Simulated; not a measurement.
# Nb2N4, PBE with spin-orbit coupling: a self-consistent calculation at fixed positions

Program: an electronic-structure code (development build), plane waves with its own PAW datasets. The cell is a known structure type with other elements put in, at an estimated volume. It was generated, and needn't be a real material.

## Input

Lengths are in Å, energies in eV and positions fractional. Keys for the starting density, mixing and convergence are left out.

```yaml
crystal:
  lattice:
    - [-2.266115, 2.266115, 2.624985]
    - [2.266115, -2.266115, 2.624985]
    - [2.266115, 2.266115, -2.624985]
  atoms:
    - { symbol: Nb, position: [0.25, 0.25, 0.0], spin: 1, spin_axis: [0.54703, 0.54703, -0.63366] }
    - { symbol: Nb, position: [0.75, 0.75, 0.0], spin: 1, spin_axis: [0.54703, 0.54703, -0.63366] }
    - { symbol: "N", position: [0.1151, 0.6151, 0.7302] }
    - { symbol: "N", position: [0.6151, 0.8849, 0.5] }
    - { symbol: "N", position: [0.8849, 0.3849, 0.2698] }
    - { symbol: "N", position: [0.3849, 0.1151, 0.5] }
kpoints:
  mp_grid: { grid: [5, 5, 6], shift: [0.5, 0.5, 0.0] }
magnetization:
  noncollinear: true
  spin_orbit: true
scf:
  occupations: { method: cold, width: 0.0148 }
hamiltonian:
  pseudopotentials: { kind: paw_fr }
  xc: pbe
basis:
  ecutwfc: 420
```

## Result

- Free energy: -10644.7590 eV per cell, -1774.1265 eV per atom (its zero depends on the PAW datasets)
- Energy extrapolated to zero smearing: -10644.7590 eV per cell
- Valence electrons: 46
- k-points at the start of the run: 48
- Spin: spinor wavefunctions, with every site's spin moment under 0.01 μB

Electrons near each atom are the smooth valence density's integral over a sphere (radii in Å: Nb 1.40, N 1.02). The spheres may overlap, only waves up to 11 Å⁻¹ are summed, and the values aren't ionic charges.

| Atom | Electrons |
|---|---|
| Nb 1 | 11.84 |
| Nb 2 | 11.84 |
| N 3 | 5.14 |
| N 4 | 5.14 |
| N 5 | 5.14 |
| N 6 | 5.14 |

Long-wave Fourier components of the smooth valence density, as its integral over the cell times exp(-iG·r), in electrons:

| h k l | d, Å | Re | Im |
|---|---|---|---|
| 0 0 1 | 3.205 | 6.85 | 0.00 |
| 1 -1 0 | 3.205 | 6.84 | 0.00 |
| 1 1 -1 | 2.625 | 0.41 | 0.00 |
| 1 -1 1 | 2.266 | 10.4 | 0.00 |
| 1 -1 -1 | 2.266 | 10.4 | 0.00 |
| 0 2 -1 | 2.031 | -12.0 | 0.00 |
| 1 1 0 | 2.031 | -12.0 | 0.00 |
| 1 1 -2 | 2.031 | -12.0 | 0.00 |
| 2 0 -1 | 2.031 | -12.0 | 0.00 |
| 0 1 1 | 1.891 | -5.10 | 0.00 |
| 0 1 -2 | 1.891 | 5.11 | 0.00 |
| 1 0 1 | 1.891 | 5.10 | 0.00 |
| 1 0 -2 | 1.891 | -5.11 | 0.00 |
| 1 -2 0 | 1.891 | 5.11 | 0.00 |

This state isn't known to be the ground state.
